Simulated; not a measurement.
# Y3In3Ba3, LDA: a self-consistent calculation at fixed positions

Program: an electronic-structure code (development build), plane waves with its own PAW datasets. The cell is a known structure type with other elements put in, at an estimated volume. It was generated, and needn't be a real material.

## Input

Lengths are in Å, energies in eV and positions fractional. Keys for the starting density, mixing and convergence are left out.

```yaml
crystal:
  lattice:
    - [4.159098, 7.203767, 0.0]
    - [-4.159098, 7.203767, 0.0]
    - [0.0, 0.0, 5.138641]
  atoms:
    - { symbol: "Y", position: [0.56823, 0.43177, 0.0] }
    - { symbol: "Y", position: [0.43177, 0.0, 0.0] }
    - { symbol: "Y", position: [0.0, 0.56823, 0.0] }
    - { symbol: In, position: [0.0, 0.0, 0.0] }
    - { symbol: Ba, position: [0.2428, 0.7572, 0.5] }
    - { symbol: Ba, position: [0.7572, 0.0, 0.5] }
    - { symbol: Ba, position: [0.0, 0.2428, 0.5] }
    - { symbol: In, position: [0.3333, 0.3334, 0.5] }
    - { symbol: In, position: [0.6667, 0.6666, 0.5] }
kpoints:
  mp_grid: { grid: [3, 3, 4], shift: [0.0, 0.0, 0.5] }
magnetization:
  spin_polarized: false
scf:
  occupations: { method: gaussian, width: 0.0459 }
  lower_state_search: "off"
hamiltonian:
  pseudopotentials: { kind: paw }
  xc: lda
basis:
  ecutwfc: 420
```

## Result

- Free energy: -44947.4811 eV per cell, -4994.1646 eV per atom (its zero depends on the PAW datasets)
- Energy extrapolated to zero smearing: -44947.4766 eV per cell
- Valence electrons: 102
- k-points at the start of the run: 8
- Spin: not polarised

Electrons near each atom are the smooth valence density's integral over a sphere (radii in Å: Y 1.40, In 1.40, Ba 1.40). The spheres may overlap, only waves up to 11 Å⁻¹ are summed, and the values aren't ionic charges.

| Atom | Electrons |
|---|---|
| Y 1 | 8.70 |
| Y 2 | 8.70 |
| Y 3 | 8.70 |
| In 4 | 11.63 |
| Ba 5 | 7.48 |
| Ba 6 | 7.49 |
| Ba 7 | 7.48 |
| In 8 | 11.54 |
| In 9 | 11.54 |

Long-wave Fourier components of the smooth valence density, as its integral over the cell times exp(-iG·r), in electrons:

| h k l | d, Å | Re | Im |
|---|---|---|---|
| 0 1 0 | 7.204 | 1.11 | 0.00 |
| 1 0 0 | 7.204 | 1.13 | 0.00 |
| 1 1 0 | 7.204 | 1.13 | 0.00 |
| 0 0 1 | 5.139 | -6.34 | 0.00 |
| 0 1 1 | 4.183 | 7.58 | 0.00 |
| 0 1 -1 | 4.183 | 7.58 | 0.00 |
| 1 0 1 | 4.183 | 7.58 | 0.00 |
| 1 0 -1 | 4.183 | 7.58 | 0.00 |
| 1 1 1 | 4.183 | 7.58 | 0.00 |
| 1 1 -1 | 4.183 | 7.58 | 0.00 |
| 1 2 0 | 4.159 | 15.9 | -0.82 |
| 1 -1 0 | 4.159 | 15.9 | -0.82 |
| 2 1 0 | 4.159 | 15.9 | 0.82 |
| 0 2 0 | 3.602 | 9.91 | 0.00 |

This state isn't known to be the ground state.
